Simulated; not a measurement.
# AuPr, a composed functional +U: a self-consistent calculation at fixed positions

Program: an electronic-structure code (development build), plane waves with its own PAW datasets. The cell matches entry 1510275 of the Crystallography Open Database, at 0.993 times its volume per atom.

## Input

Lengths are in Å, energies in eV and positions fractional. Keys for the starting density, mixing and convergence are left out.

```yaml
crystal:
  lattice:
    - [3.67186374, 0.0, 0.0]
    - [0.0, 3.67186374, 0.0]
    - [0.0, 0.0, 3.67186374]
  atoms:
    - { symbol: Au, position: [0.0, 0.0, 0.0] }
    - { symbol: Pr, position: [0.5, 0.5, 0.5] }
kpoints:
  mp_grid: { grid: [5, 5, 5], shift: [0.5, 0.5, 0.5] }
magnetization:
  spin_polarized: false
scf:
  occupations: { method: methfessel_paxton, width: 0.079 }
hamiltonian:
  pseudopotentials: { kind: paw }
  xc:
    exchange: { pbe: { weight: 1.0, kappa: 0.821, mu: 0.2718 } }
    correlation: lda
  hubbard:
    projectors: atomic
    sites: [{ species: Pr, l: f, u: 3.83, j: 0.63 }]
basis:
  ecutwfc: 420
```

## Result

- Free energy: -20380.6524 eV per cell, -10190.3262 eV per atom (its zero depends on the PAW datasets)
- Energy extrapolated to zero smearing: -20380.6518 eV per cell
- Valence electrons: 32
- k-points at the start of the run: 63 (the crystal's symmetry wasn't imposed)
- Spin: not polarised

Electrons near each atom are the smooth valence density's integral over a sphere (radii in Å: Au 1.40, Pr 1.40). The spheres may overlap, only waves up to 11 Å⁻¹ are summed, and the values aren't ionic charges.

| Atom | Electrons |
|---|---|
| Au 1 | 17.97 |
| Pr 2 | 10.45 |

Eigenvalues of the Hubbard occupation matrices (for one spin):

- Pr 2 4f: 0.01 0.01 0.01 0.03 0.04 0.04 0.99

Long-wave Fourier components of the smooth valence density, as its integral over the cell times exp(-iG·r), in electrons:

| h k l | d, Å | Re | Im |
|---|---|---|---|
| 0 0 1 | 3.672 | 6.57 | 0.00 |
| 0 1 0 | 3.672 | 6.57 | 0.00 |
| 1 0 0 | 3.672 | 6.57 | 0.00 |
| 0 1 1 | 2.596 | 14.6 | 0.00 |
| 0 1 -1 | 2.596 | 14.6 | 0.00 |
| 1 0 1 | 2.596 | 14.6 | 0.00 |
| 1 0 -1 | 2.596 | 14.6 | 0.00 |
| 1 1 0 | 2.596 | 14.6 | 0.00 |
| 1 -1 0 | 2.596 | 14.6 | 0.00 |
| 1 1 1 | 2.120 | 4.68 | 0.00 |
| 1 1 -1 | 2.120 | 4.73 | 0.00 |
| 1 -1 1 | 2.120 | 4.73 | 0.00 |
| 1 -1 -1 | 2.120 | 4.73 | 0.00 |
| 0 0 2 | 1.836 | 7.80 | 0.00 |

This state isn't known to be the ground state.
